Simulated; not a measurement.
# BiCsF6, r2SCAN: a self-consistent calculation at fixed positions

Program: an electronic-structure code (development build), plane waves with its own PAW datasets. The cell is a slab in vacuum. It was generated, and needn't be a real material.

## Input

Lengths are in Å, energies in eV and positions fractional. Keys for the starting density, mixing and convergence are left out.

```yaml
crystal:
  lattice:
    - [5.05693, 0.0, 0.0]
    - [-0.610267, -5.047865, 0.0]
    - [0.0, 0.0, 21.42289282]
  atoms:
    - { symbol: Bi, position: [0.92101, 0.888327, 0.60322819] }
    - { symbol: Cs, position: [0.459006, 0.438277, 0.48729033] }
    - { symbol: F, position: [0.050563, 0.71099, 0.53875256] }
    - { symbol: F, position: [0.789636, 0.704916, 0.39677181] }
    - { symbol: F, position: [0.645043, 0.017974, 0.55439161] }
    - { symbol: F, position: [0.865481, 0.183696, 0.44097145] }
    - { symbol: F, position: [0.136022, 0.185552, 0.57852483] }
    - { symbol: F, position: [0.268239, 0.878887, 0.4239814] }
kpoints:
  mp_grid: { grid: [4, 4, 1], shift: [0.0, 0.0, 0.0] }
magnetization:
  spin_polarized: false
scf:
  occupations: { method: fermi_dirac }
  lower_state_search: "off"
hamiltonian:
  pseudopotentials: { kind: paw }
  xc: r2scan
efield:
  axis: 3
  dipole_correction: true
basis:
  ecutwfc: 500
```

## Result

- Free energy: -22947.7916 eV per cell, -2868.4739 eV per atom (its zero depends on the PAW datasets)
- Energy extrapolated to zero smearing: -22947.6163 eV per cell
- Valence electrons: 66
- k-points at the start of the run: 10
- Spin: not polarised

Electrons near each atom are the smooth valence density's integral over a sphere (radii in Å: Bi 1.40, Cs 1.40, F 0.96). The spheres may overlap, only waves up to 11 Å⁻¹ are summed, and the values aren't ionic charges.

| Atom | Electrons |
|---|---|
| Bi 1 | 13.72 |
| Cs 2 | 6.70 |
| F 3 | 6.83 |
| F 4 | 6.37 |
| F 5 | 6.77 |
| F 6 | 6.46 |
| F 7 | 6.84 |
| F 8 | 6.42 |

Long-wave Fourier components of the smooth valence density, as its integral over the cell times exp(-iG·r), in electrons:

| h k l | d, Å | Re | Im |
|---|---|---|---|
| 0 0 1 | 21.423 | -58.2 | 5.28 |
| 0 0 2 | 10.711 | 38.0 | -8.31 |
| 0 0 3 | 7.141 | -12.9 | 8.23 |
| 0 0 4 | 5.356 | -8.81 | -5.96 |
| 0 1 0 | 5.048 | 16.2 | 9.37 |
| 1 0 0 | 5.020 | 15.9 | 6.77 |
| 0 1 1 | 4.913 | -12.8 | -0.52 |
| 0 1 -1 | 4.913 | -14.1 | -13.6 |
| 1 0 1 | 4.888 | -12.5 | 1.24 |
| 1 0 -1 | 4.888 | -13.1 | -11.4 |
| 0 1 2 | 4.566 | 5.33 | -8.90 |
| 0 1 -2 | 4.566 | 7.13 | 11.5 |
| 1 0 2 | 4.546 | 4.49 | -8.96 |
| 1 0 -2 | 4.546 | 5.61 | 11.0 |

This state isn't known to be the ground state.
